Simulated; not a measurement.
# I6Ti2, r2SCAN: a self-consistent calculation at fixed positions

Program: an electronic-structure code (development build), plane waves with its own PAW datasets. The cell is disordered. It was generated, and needn't be a real material.

## Input

Lengths are in Å, energies in eV and positions fractional. Keys for the starting density, mixing and convergence are left out.

```yaml
crystal:
  lattice:
    - [6.516674, 1.176663, 0.45879]
    - [-1.104573, 6.945271, 0.119798]
    - [0.905591, 0.124052, 6.856471]
  atoms:
    - { symbol: I, position: [0.237087, 0.747783, 0.296777] }
    - { symbol: I, position: [0.010307, 0.859978, 0.762025] }
    - { symbol: I, position: [0.719432, 0.845215, 0.351236] }
    - { symbol: I, position: [0.385332, 0.520969, 0.689799] }
    - { symbol: I, position: [0.435688, 0.301029, 0.251683] }
    - { symbol: I, position: [0.85018, 0.296501, 0.603682] }
    - { symbol: Ti, position: [0.487095, 0.977319, 0.86176] }
    - { symbol: Ti, position: [0.942689, 0.44769, 0.062265] }
kpoints:
  mp_grid: { grid: [3, 3, 3], shift: [0.0, 0.0, 0.0] }
magnetization:
  spin_polarized: false
scf:
  occupations: { method: fermi_dirac }
  lower_state_search: "off"
hamiltonian:
  pseudopotentials: { kind: paw }
  xc: r2scan
basis:
  ecutwfc: 500
```

## Result

- Free energy: -50172.9671 eV per cell, -6271.6209 eV per atom (its zero depends on the PAW datasets)
- Energy extrapolated to zero smearing: -50172.6890 eV per cell
- Valence electrons: 126
- k-points at the start of the run: 14
- Spin: not polarised

Electrons near each atom are the smooth valence density's integral over a sphere (radii in Å: I 1.40, Ti 1.40). The spheres may overlap, only waves up to 11 Å⁻¹ are summed, and the values aren't ionic charges.

| Atom | Electrons |
|---|---|
| I 1 | 15.01 |
| I 2 | 15.02 |
| I 3 | 15.01 |
| I 4 | 15.03 |
| I 5 | 15.02 |
| I 6 | 15.02 |
| Ti 7 | 10.14 |
| Ti 8 | 10.15 |

Long-wave Fourier components of the smooth valence density, as its integral over the cell times exp(-iG·r), in electrons:

| h k l | d, Å | Re | Im |
|---|---|---|---|
| 0 1 0 | 7.032 | -5.79 | 10.7 |
| 0 0 1 | 6.777 | -13.7 | 0.47 |
| 1 0 0 | 6.502 | -3.56 | -2.04 |
| 1 0 1 | 5.245 | -1.52 | 5.32 |
| 0 1 1 | 4.904 | 4.95 | 0.47 |
| 0 1 -1 | 4.856 | -0.76 | -4.08 |
| 1 1 0 | 4.821 | 12.6 | 19.0 |
| 1 -1 0 | 4.728 | -9.30 | 2.48 |
| 1 0 -1 | 4.283 | 4.72 | -18.1 |
| 1 1 1 | 4.252 | -10.1 | 14.2 |
| 1 -1 1 | 4.158 | -13.3 | -11.5 |
| 1 1 -1 | 3.669 | -23.5 | -19.6 |
| 1 -1 -1 | 3.647 | -3.36 | -12.6 |
| 0 2 0 | 3.516 | -11.4 | 38.7 |

This state isn't known to be the ground state.
